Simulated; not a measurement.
# Tl2S4Cr2, a composed functional: a self-consistent calculation at fixed positions

Program: an electronic-structure code (development build), plane waves with its own PAW datasets. The cell is strained, with displaced atoms. It was generated, and needn't be a real material.

## Input

Lengths are in Å, energies in eV and positions fractional. Keys for the starting density, mixing and convergence are left out.

```yaml
crystal:
  lattice:
    - [5.420299, 3.047032, -0.012176]
    - [-1.79496, 3.026583, 0.013019]
    - [-1.82688, 1.021475, 7.332124]
  atoms:
    - { symbol: Tl, position: [0.08893, 0.708517, 0.498934] }
    - { symbol: Tl, position: [0.560979, 0.293432, 0.476557] }
    - { symbol: S, position: [0.207691, 0.46106, 0.160816] }
    - { symbol: S, position: [0.688535, 0.969629, 0.152763] }
    - { symbol: Cr, position: [0.009124, 0.979021, 0.026342] }
    - { symbol: Cr, position: [0.496885, 0.469317, 0.030426] }
    - { symbol: S, position: [0.299631, 0.083719, 0.832645] }
    - { symbol: S, position: [0.832398, 0.485802, 0.831503] }
kpoints:
  mp_grid: { grid: [3, 5, 3], shift: [0.0, 0.5, 0.0] }
magnetization:
  spin_polarized: false
scf:
  occupations: { method: fermi_dirac }
  lower_state_search: "off"
hamiltonian:
  pseudopotentials: { kind: paw }
  xc: { exchange: rpw86, correlation: vwn5 }
basis:
  ecutwfc: 420
```

## Result

- Free energy: -33834.3886 eV per cell, -4229.2986 eV per atom (its zero depends on the PAW datasets)
- Energy extrapolated to zero smearing: -33834.2110 eV per cell
- Valence electrons: 78
- k-points at the start of the run: 23
- Spin: not polarised

Electrons near each atom are the smooth valence density's integral over a sphere (radii in Å: Tl 1.40, S 1.32, Cr 1.40). The spheres may overlap, only waves up to 11 Å⁻¹ are summed, and the values aren't ionic charges.

| Atom | Electrons |
|---|---|
| Tl 1 | 11.23 |
| Tl 2 | 11.24 |
| S 3 | 5.69 |
| S 4 | 5.66 |
| Cr 5 | 13.73 |
| Cr 6 | 13.80 |
| S 7 | 5.39 |
| S 8 | 5.39 |

Long-wave Fourier components of the smooth valence density, as its integral over the cell times exp(-iG·r), in electrons:

| h k l | d, Å | Re | Im |
|---|---|---|---|
| 0 0 1 | 7.323 | 13.7 | -5.86 |
| 1 0 0 | 6.152 | -0.52 | -3.26 |
| 1 0 -1 | 5.084 | 0.40 | -2.18 |
| 1 0 1 | 4.409 | 1.11 | 3.08 |
| 0 0 2 | 3.662 | 29.4 | -5.24 |
| 0 1 1 | 3.426 | 4.53 | -1.52 |
| 0 1 0 | 3.415 | -4.39 | -2.72 |
| 1 0 -2 | 3.366 | 0.36 | -1.06 |
| 2 0 0 | 3.076 | 19.1 | -11.4 |
| 1 -1 -1 | 3.066 | 16.3 | 12.6 |
| 1 1 0 | 3.001 | 19.0 | 15.2 |
| 2 0 -1 | 2.994 | 13.4 | 14.0 |
| 1 -1 0 | 2.970 | 11.1 | -14.4 |
| 1 0 2 | 2.965 | -1.06 | -2.03 |

This state isn't known to be the ground state.
